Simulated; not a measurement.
# MnO, a composed functional: a self-consistent calculation at fixed positions

Program: an electronic-structure code (development build), plane waves with its own PAW datasets. The cell is a known structure type with other elements put in, then strained and with its atoms displaced. It was generated, and needn't be a real material.

## Input

Lengths are in Å, energies in eV and positions fractional. Keys for the starting density, mixing and convergence are left out.

```yaml
crystal:
  lattice:
    - [0.002358, 2.000971, 1.986895]
    - [2.036922, -0.021909, 2.011162]
    - [2.011294, 1.99961, 0.003719]
  atoms:
    - { symbol: Mn, position: [0.965797, 0.978044, 0.991728] }
    - { symbol: O, position: [0.5554, 0.458012, 0.520499] }
kpoints:
  mp_grid: { grid: [8, 8, 8], shift: [0.5, 0.0, 0.0] }
magnetization:
  spin_polarized: true
scf:
  occupations: { method: fermi_dirac }
hamiltonian:
  pseudopotentials: { kind: paw }
  xc: { exchange: { slater: 0.19, b88: 0.81 }, correlation: lda }
basis:
  ecutwfc: 420
```

## Result

- Free energy: -4485.8500 eV per cell, -2242.9250 eV per atom (its zero depends on the PAW datasets)
- Energy extrapolated to zero smearing: -4485.8188 eV per cell
- Valence electrons: 21
- k-points at the start of the run: 256
- Spin: collinear
- Total spin moment of the cell: about 2.8 μB

Electrons near each atom are the smooth valence density's integral over a sphere (radii in Å: Mn 1.40, O 0.95). The spheres may overlap, only waves up to 11 Å⁻¹ are summed, and the values aren't ionic charges. The spin moments are the program's own, from other spheres that don't overlap.

| Atom | Electrons | Spin moment, μB |
|---|---|---|
| Mn 1 | 15.70 | 2.24 |
| O 2 | 5.93 | 0.09 |

Long-wave Fourier components of the smooth valence density, as its integral over the cell times exp(-iG·r), in electrons:

| h k l | d, Å | Re | Im |
|---|---|---|---|
| 0 1 0 | 2.349 | 5.19 | 0.25 |
| 1 1 1 | 2.315 | 4.45 | 4.23 |
| 1 0 0 | 2.311 | 5.09 | 3.12 |
| 0 0 1 | 2.310 | 5.10 | 0.93 |
| 0 1 1 | 2.023 | 10.6 | 1.87 |
| 1 0 1 | 2.011 | 10.1 | 0.62 |
| 1 1 0 | 1.997 | 10.2 | 2.37 |
| 1 -1 0 | 1.434 | 6.25 | -0.59 |
| 1 2 1 | 1.431 | 5.83 | 2.59 |
| 0 1 -1 | 1.424 | 6.36 | 1.05 |
| 1 1 2 | 1.418 | 5.84 | 1.56 |
| 1 0 -1 | 1.411 | 6.26 | 0.42 |
| 2 1 1 | 1.410 | 5.22 | 1.89 |
| 0 2 1 | 1.227 | 2.41 | 0.73 |

This state isn't known to be the ground state.
